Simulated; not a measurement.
# Au4Si4Ce2, r2SCAN: a self-consistent calculation at fixed positions

Program: an electronic-structure code (development build), plane waves with its own PAW datasets. The cell matches entry 1510381 of the Crystallography Open Database, at 0.975 times its volume per atom.

## Input

Lengths are in Å, energies in eV and positions fractional. Keys for the starting density, mixing and convergence are left out.

```yaml
crystal:
  lattice:
    - [-2.14460299, 2.14460299, 5.07645276]
    - [2.14460299, -2.14460299, 5.07645276]
    - [4.28920599, 4.28920599, -10.15290552]
  atoms:
    - { symbol: Au, position: [0.75, 0.25, 0.25], spin: 0.0 }
    - { symbol: Au, position: [0.75, 0.25, 0.75], spin: 0.0 }
    - { symbol: Au, position: [0.25, 0.75, 0.25], spin: 0.0 }
    - { symbol: Au, position: [0.25, 0.75, 0.75], spin: 0.0 }
    - { symbol: Si, position: [0.39, 0.39, 0.0], spin: 0.0 }
    - { symbol: Si, position: [0.39, 0.39, 0.5], spin: 0.0 }
    - { symbol: Si, position: [0.61, 0.61, 0.0], spin: 0.0 }
    - { symbol: Si, position: [0.61, 0.61, 0.5], spin: 0.0 }
    - { symbol: Ce, position: [0.0, 0.0, 0.0], spin: 1.0 }
    - { symbol: Ce, position: [0.0, 0.0, 0.5], spin: 1.0 }
kpoints:
  mp_grid: { grid: [5, 5, 3], shift: [0.0, 0.0, 0.5] }
magnetization:
  spin_polarized: true
scf:
  occupations: { method: methfessel_paxton, width: 0.2096 }
hamiltonian:
  pseudopotentials: { kind: paw }
  xc: r2scan
basis:
  ecutwfc: 500
```

## Result

- Free energy: -68396.0936 eV per cell, -6839.6094 eV per atom (its zero depends on the PAW datasets)
- Energy extrapolated to zero smearing: -68396.0987 eV per cell
- Valence electrons: 116
- k-points at the start of the run: 38 (the crystal's symmetry wasn't imposed)
- Spin: collinear
- Total spin moment of the cell: about 1.9 μB

Electrons near each atom are the smooth valence density's integral over a sphere (radii in Å: Au 1.40, Si 1.40, Ce 1.40). The spheres may overlap, only waves up to 11 Å⁻¹ are summed, and the values aren't ionic charges. The spin moments are the program's own, from other spheres that don't overlap.

| Atom | Electrons | Spin moment, μB |
|---|---|---|
| Au 1 | 18.07 | -0.01 |
| Au 2 | 18.07 | -0.01 |
| Au 3 | 18.07 | -0.01 |
| Au 4 | 18.07 | -0.01 |
| Si 5 | 3.66 | -0.01 |
| Si 6 | 3.66 | -0.01 |
| Si 7 | 3.66 | -0.01 |
| Si 8 | 3.66 | -0.01 |
| Ce 9 | 9.31 | 0.94 |
| Ce 10 | 9.31 | 0.94 |

Long-wave Fourier components of the smooth valence density, as its integral over the cell times exp(-iG·r), in electrons:

| h k l | d, Å | Re | Im |
|---|---|---|---|
| 1 1 -2 | 5.077 | -44.9 | 0.00 |
| 0 1 0 | 3.951 | 7.28 | 0.00 |
| 1 0 0 | 3.951 | 7.28 | 0.00 |
| 1 0 -2 | 3.951 | 7.27 | 0.00 |
| 0 1 -2 | 3.951 | 7.27 | 0.00 |
| 0 0 2 | 3.033 | -33.8 | 0.00 |
| 1 -1 0 | 3.033 | -33.8 | 0.00 |
| 2 1 -4 | 2.657 | 8.41 | 0.00 |
| 2 1 -2 | 2.657 | 8.39 | 0.00 |
| 1 2 -4 | 2.657 | 8.38 | 0.00 |
| 1 2 -2 | 2.657 | 8.41 | 0.00 |
| 1 1 0 | 2.604 | 48.2 | 0.00 |
| 1 1 -4 | 2.604 | 48.1 | 0.00 |
| 2 0 -2 | 2.604 | 48.2 | 0.00 |

This state isn't known to be the ground state. An open f shell has many self-consistent states, and a run often ends in a higher one.
